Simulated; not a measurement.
# H2Cl4Cs2Cr, PBE: a self-consistent calculation at fixed positions

Program: an electronic-structure code (development build), plane waves with its own PAW datasets. The cell is a known structure type with other elements put in, at an estimated volume. It was generated, and needn't be a real material.

## Input

Lengths are in Å, energies in eV and positions fractional. Keys for the starting density, mixing and convergence are left out.

```yaml
crystal:
  lattice:
    - [-3.76228, 3.76228, 4.152293]
    - [3.76228, -3.76228, 4.152293]
    - [3.76228, 3.76228, -4.152293]
  atoms:
    - { symbol: H, position: [0.34743, 0.34743, 0.0] }
    - { symbol: H, position: [0.65257, 0.65257, 0.0] }
    - { symbol: Cl, position: [0.1997, 0.1997, 0.3994] }
    - { symbol: Cl, position: [0.1997, 0.8003, 0.0] }
    - { symbol: Cl, position: [0.8003, 0.8003, 0.6006] }
    - { symbol: Cl, position: [0.8003, 0.1997, 0.0] }
    - { symbol: Cs, position: [0.75, 0.25, 0.5] }
    - { symbol: Cs, position: [0.25, 0.75, 0.5] }
    - { symbol: Cr, position: [0.0, 0.0, 0.0], spin: 3.0 }
kpoints:
  mp_grid: { grid: [3, 3, 4], shift: [0.5, 0.5, 0.0] }
magnetization:
  spin_polarized: true
scf:
  occupations: { method: fermi_dirac }
hamiltonian:
  pseudopotentials: { kind: paw }
  xc: pbe
basis:
  ecutwfc: 420
```

## Result

- Free energy: -19074.6579 eV per cell, -2119.4064 eV per atom (its zero depends on the PAW datasets)
- Energy extrapolated to zero smearing: -19074.6111 eV per cell
- Valence electrons: 62
- k-points at the start of the run: 14
- Spin: collinear
- Total spin moment of the cell: about 2.0 μB

Electrons near each atom are the smooth valence density's integral over a sphere (radii in Å: H 0.66, Cl 1.28, Cs 1.40, Cr 1.40). The spheres may overlap, only waves up to 11 Å⁻¹ are summed, and the values aren't ionic charges. The spin moments are the program's own, from other spheres that don't overlap.

| Atom | Electrons | Spin moment, μB |
|---|---|---|
| H 1 | 0.47 | -0.59 |
| H 2 | 0.47 | -0.59 |
| Cl 3 | 6.36 | 0.00 |
| Cl 4 | 6.36 | 0.00 |
| Cl 5 | 6.36 | 0.00 |
| Cl 6 | 6.36 | 0.00 |
| Cs 7 | 6.71 | 0.01 |
| Cs 8 | 6.71 | 0.01 |
| Cr 9 | 14.03 | 2.65 |

Long-wave Fourier components of the smooth valence density, as its integral over the cell times exp(-iG·r), in electrons:

| h k l | d, Å | Re | Im |
|---|---|---|---|
| 0 1 0 | 5.576 | 18.3 | 0.00 |
| 0 1 -1 | 5.576 | 18.3 | 0.00 |
| 1 0 0 | 5.576 | 18.3 | 0.00 |
| 1 0 -1 | 5.576 | 18.3 | 0.00 |
| 0 0 1 | 5.321 | 3.76 | 0.00 |
| 1 -1 0 | 5.321 | 3.76 | 0.00 |
| 1 1 -1 | 4.152 | 20.5 | 0.00 |
| 1 -1 -1 | 3.762 | 5.94 | 0.00 |
| 1 -1 1 | 3.762 | 5.94 | 0.00 |
| 0 2 -1 | 3.273 | 17.9 | 0.00 |
| 1 1 0 | 3.273 | 17.9 | 0.00 |
| 1 1 -2 | 3.273 | 17.9 | 0.00 |
| 2 0 -1 | 3.273 | 17.9 | 0.00 |
| 0 1 1 | 3.119 | 5.02 | 0.00 |

This state isn't known to be the ground state.
